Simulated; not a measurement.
# IrBr6F2, r2SCAN: a self-consistent calculation at fixed positions

Program: an electronic-structure code (development build), plane waves with its own PAW datasets. The cell is a known structure type with other elements put in, at an estimated volume. It was generated, and needn't be a real material.

## Input

Lengths are in Å, energies in eV and positions fractional. Keys for the starting density, mixing and convergence are left out.

```yaml
crystal:
  lattice:
    - [0.0, 4.83814011, 4.83814011]
    - [4.83814011, 0.0, 4.83814011]
    - [4.83814011, 4.83814011, 0.0]
  atoms:
    - { symbol: Ir, position: [0.0, 0.0, 0.0] }
    - { symbol: Br, position: [0.761, 0.239, 0.239] }
    - { symbol: Br, position: [0.239, 0.761, 0.239] }
    - { symbol: Br, position: [0.239, 0.761, 0.761] }
    - { symbol: Br, position: [0.761, 0.239, 0.761] }
    - { symbol: Br, position: [0.239, 0.239, 0.761] }
    - { symbol: Br, position: [0.761, 0.761, 0.239] }
    - { symbol: F, position: [0.25, 0.25, 0.25] }
    - { symbol: F, position: [0.75, 0.75, 0.75] }
kpoints:
  mp_grid: { grid: [3, 3, 3], shift: [0.0, 0.0, 0.0] }
magnetization:
  spin_polarized: false
scf:
  occupations: { method: fermi_dirac, width: 0.0102 }
  lower_state_search: "off"
hamiltonian:
  pseudopotentials: { kind: paw }
  xc: r2scan
basis:
  ecutwfc: 500
```

## Result

- Free energy: -30318.1496 eV per cell, -3368.6833 eV per atom (its zero depends on the PAW datasets)
- Energy extrapolated to zero smearing: -30318.1468 eV per cell
- Valence electrons: 73
- k-points at the start of the run: 4
- Spin: not polarised

Electrons near each atom are the smooth valence density's integral over a sphere (radii in Å: Ir 1.40, Br 1.40, F 0.96). The spheres may overlap, only waves up to 11 Å⁻¹ are summed, and the values aren't ionic charges.

| Atom | Electrons |
|---|---|
| Ir 1 | 16.54 |
| Br 2 | 6.08 |
| Br 3 | 6.08 |
| Br 4 | 6.08 |
| Br 5 | 6.08 |
| Br 6 | 6.08 |
| Br 7 | 6.08 |
| F 8 | 6.49 |
| F 9 | 6.49 |

Long-wave Fourier components of the smooth valence density, as its integral over the cell times exp(-iG·r), in electrons:

| h k l | d, Å | Re | Im |
|---|---|---|---|
| 0 0 1 | 5.587 | 16.4 | 0.00 |
| 0 1 0 | 5.587 | 16.4 | 0.00 |
| 1 0 0 | 5.587 | 16.4 | 0.00 |
| 1 1 1 | 5.587 | 16.4 | 0.00 |
| 0 1 1 | 4.838 | 10.0 | 0.00 |
| 1 0 1 | 4.838 | 10.0 | 0.00 |
| 1 1 0 | 4.838 | 10.0 | 0.00 |
| 0 1 -1 | 3.421 | 15.8 | 0.00 |
| 1 0 -1 | 3.421 | 15.8 | 0.00 |
| 1 1 2 | 3.421 | 15.8 | 0.00 |
| 1 2 1 | 3.421 | 15.8 | 0.00 |
| 1 -1 0 | 3.421 | 15.8 | 0.00 |
| 2 1 1 | 3.421 | 15.8 | 0.00 |
| 0 1 2 | 2.917 | 9.25 | 0.00 |

This state isn't known to be the ground state.
